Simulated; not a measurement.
# CdSnNa2S4, PBE: a self-consistent calculation at fixed positions

Program: an electronic-structure code (development build), plane waves with its own PAW datasets. The cell is strained, with displaced atoms. It was generated, and needn't be a real material.

## Input

Lengths are in Å, energies in eV and positions fractional. Keys for the starting density, mixing and convergence are left out.

```yaml
crystal:
  lattice:
    - [4.561199, 4.622146, -0.052547]
    - [4.521496, -4.583028, 0.061655]
    - [4.543707, 0.076269, -4.735553]
  atoms:
    - { symbol: Cd, position: [0.96776, 0.97101, 0.516055] }
    - { symbol: Sn, position: [0.249732, 0.730814, 0.013287] }
    - { symbol: Na, position: [0.830347, 0.217534, 0.988405] }
    - { symbol: Na, position: [0.528413, 0.450811, 0.510304] }
    - { symbol: S, position: [0.595076, 0.864081, 0.948228] }
    - { symbol: S, position: [0.182933, 0.394328, 0.997007] }
    - { symbol: S, position: [0.290313, 0.08087, 0.596462] }
    - { symbol: S, position: [0.908645, 0.657741, 0.433764] }
kpoints:
  mp_grid: { grid: [4, 4, 4], shift: [0.5, 0.0, 0.0] }
magnetization:
  spin_polarized: false
scf:
  occupations: { method: fermi_dirac }
  lower_state_search: "off"
hamiltonian:
  pseudopotentials: { kind: paw }
  xc: pbe
basis:
  ecutwfc: 420
```

## Result

- Free energy: -20864.6318 eV per cell, -2608.0790 eV per atom (its zero depends on the PAW datasets)
- Energy extrapolated to zero smearing: -20864.6318 eV per cell
- Valence electrons: 76
- k-points at the start of the run: 32
- Spin: not polarised

Electrons near each atom are the smooth valence density's integral over a sphere (radii in Å: Cd 1.40, Sn 1.40, Na 1.40, S 1.32). The spheres may overlap, only waves up to 11 Å⁻¹ are summed, and the values aren't ionic charges.

| Atom | Electrons |
|---|---|
| Cd 1 | 18.85 |
| Sn 2 | 12.74 |
| Na 3 | 8.22 |
| Na 4 | 8.44 |
| S 5 | 5.61 |
| S 6 | 5.45 |
| S 7 | 5.36 |
| S 8 | 5.49 |

Long-wave Fourier components of the smooth valence density, as the integral over the cell of the density times exp(-iG·r), in electrons:

| h k l | d, Å | Re | Im |
|---|---|---|---|
| 1 0 1 | 5.399 | -8.68 | -11.7 |
| 0 1 0 | 5.369 | 10.6 | 6.53 |
| 1 0 0 | 5.315 | 13.8 | -3.28 |
| 0 1 1 | 5.282 | -7.77 | 7.24 |
| 0 0 1 | 4.739 | -5.00 | 4.12 |
| 1 -1 0 | 4.601 | 8.53 | 2.92 |
| 1 1 1 | 4.541 | -4.40 | -5.95 |
| 1 -1 1 | 3.342 | -35.2 | 22.5 |
| 1 1 0 | 3.280 | 24.4 | 4.92 |
| 1 1 2 | 3.278 | 26.0 | 0.01 |
| 1 -1 -1 | 3.262 | -33.4 | 17.0 |
| 2 0 1 | 3.246 | -30.9 | -5.62 |
| 0 2 1 | 3.218 | -34.4 | -0.12 |
| 1 0 2 | 2.860 | 4.30 | 0.26 |

This state isn't known to be the ground state.
